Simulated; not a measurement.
# Sr2ZnN2, PBE: a self-consistent calculation at fixed positions

Program: an electronic-structure code (development build), plane waves with its own PAW datasets. The cell is strained, with displaced atoms. It was generated, and needn't be a real material.

## Input

Lengths are in Å, energies in eV and positions fractional. Keys for the starting density, mixing and convergence are left out.

```yaml
crystal:
  lattice:
    - [0.009791, 3.856468, -0.016347]
    - [3.862152, 0.009791, -0.014158]
    - [1.959714, 1.960541, -6.500291]
  atoms:
    - { symbol: Sr, position: [0.311539, 0.3586, 0.303578] }
    - { symbol: Sr, position: [0.630436, 0.626915, 0.709192] }
    - { symbol: Zn, position: [0.014439, 0.044957, 0.986791] }
    - { symbol: "N", position: [0.15105, 0.123413, 0.712818] }
    - { symbol: "N", position: [0.907878, 0.833081, 0.324646] }
kpoints:
  mp_grid: { grid: [5, 5, 3], shift: [0.5, 0.0, 0.0] }
magnetization:
  spin_polarized: false
scf:
  occupations: { method: fermi_dirac }
  lower_state_search: "off"
hamiltonian:
  pseudopotentials: { kind: paw }
  xc: pbe
basis:
  ecutwfc: 420
```

## Result

- Free energy: -11177.2377 eV per cell, -2235.4475 eV per atom (its zero depends on the PAW datasets)
- Energy extrapolated to zero smearing: -11177.2325 eV per cell
- Valence electrons: 42
- k-points at the start of the run: 38
- Spin: not polarised

Electrons near each atom are the smooth valence density's integral over a sphere (radii in Å: Sr 1.40, Zn 1.40, N 1.02). The spheres may overlap, only waves up to 11 Å⁻¹ are summed, and the values aren't ionic charges.

| Atom | Electrons |
|---|---|
| Sr 1 | 8.15 |
| Sr 2 | 8.13 |
| Zn 3 | 11.71 |
| N 4 | 4.76 |
| N 5 | 4.64 |

Long-wave Fourier components of the smooth valence density, as the integral over the cell of the density times exp(-iG·r), in electrons:

| h k l | d, Å | Re | Im |
|---|---|---|---|
| 0 0 1 | 6.485 | 2.75 | 1.44 |
| 0 1 1 | 3.709 | 7.46 | -1.81 |
| 1 0 1 | 3.705 | 5.03 | -2.12 |
| 0 1 0 | 3.694 | 6.22 | -2.26 |
| 1 0 0 | 3.688 | 8.93 | -3.04 |
| 0 0 2 | 3.242 | -5.64 | 3.54 |
| 0 1 2 | 2.891 | 10.3 | -0.61 |
| 1 0 2 | 2.890 | 10.2 | 4.20 |
| 0 1 -1 | 2.870 | 9.49 | -3.85 |
| 1 0 -1 | 2.866 | 10.4 | 0.83 |
| 1 1 1 | 2.736 | 21.8 | -1.79 |
| 1 -1 0 | 2.722 | 21.7 | 0.61 |
| 1 1 2 | 2.531 | 1.94 | -0.95 |
| 1 1 0 | 2.511 | 4.46 | -3.18 |

This state isn't known to be the ground state.
